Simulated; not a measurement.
# AlCH3Cl, r2SCAN: a self-consistent calculation at fixed positions

Program: an electronic-structure code (development build), plane waves with its own PAW datasets. The system is an isolated atom, molecule or cluster in a periodic box.

## Input

Lengths are in Å, energies in eV and positions fractional. Keys for the starting density, mixing and convergence are left out.

```yaml
crystal:
  lattice:
    - [13.096128, 0.0, 0.0]
    - [0.0, 12.281881, 0.0]
    - [0.0, 0.0, 14.276743]
  atoms:
    - { symbol: Al, position: [0.555699084, 0.423340389, 0.526963277] }
    - { symbol: C, position: [0.469261276, 0.491975189, 0.4322632] }
    - { symbol: H, position: [0.453530906, 0.576659611, 0.450335348] }
    - { symbol: H, position: [0.501762168, 0.489230823, 0.364187872] }
    - { symbol: H, position: [0.397019372, 0.4494161, 0.433025571] }
    - { symbol: Cl, position: [0.602980628, 0.537672876, 0.635812128] }
kpoints:
  mp_grid: { grid: [1, 1, 1], shift: [0.0, 0.0, 0.0] }
magnetization:
  spin_polarized: false
scf:
  occupations: { method: fermi_dirac }
  lower_state_search: "off"
hamiltonian:
  pseudopotentials: { kind: paw }
  xc: r2scan
total_charge: -1
basis:
  ecutwfc: 500
```

## Result

- Free energy: -1926.6126 eV per cell, -321.1021 eV per atom (its zero depends on the PAW datasets)
- Energy extrapolated to zero smearing: -1926.6083 eV per cell
- Valence electrons: 18
- k-points at the start of the run: 1
- Spin: not polarised

Electrons near each atom are the smooth valence density's integral over a sphere (radii in Å: Al 1.40, C 1.06, H 0.66, Cl 1.28). The spheres may overlap, only waves up to 11 Å⁻¹ are summed, and the values aren't ionic charges.

| Atom | Electrons |
|---|---|
| Al 1 | 2.23 |
| C 2 | 4.54 |
| H 3 | 0.87 |
| H 4 | 0.90 |
| H 5 | 0.88 |
| Cl 6 | 6.27 |

Long-wave Fourier components of the smooth valence density, as its integral over the cell times exp(-iG·r), in electrons:

| h k l | d, Å | Re | Im |
|---|---|---|---|
| 0 0 1 | 14.277 | -13.9 | 2.76 |
| 1 0 0 | 13.096 | -15.1 | 3.73 |
| 0 1 0 | 12.282 | -16.0 | -0.05 |
| 1 0 1 | 9.651 | 7.89 | -3.87 |
| 1 0 -1 | 9.651 | 15.8 | -0.60 |
| 0 1 1 | 9.311 | 11.3 | -1.91 |
| 0 1 -1 | 9.311 | 13.4 | 2.82 |
| 1 1 0 | 8.959 | 13.1 | -3.09 |
| 1 -1 0 | 8.959 | 14.0 | -3.29 |
| 1 1 1 | 7.588 | -5.97 | 2.19 |
| 1 1 -1 | 7.588 | -14.8 | 0.69 |
| 1 -1 1 | 7.588 | -7.92 | 4.17 |
| 1 -1 -1 | 7.588 | -13.6 | 0.31 |
| 0 0 2 | 7.138 | 5.04 | -2.15 |

This state isn't known to be the ground state.
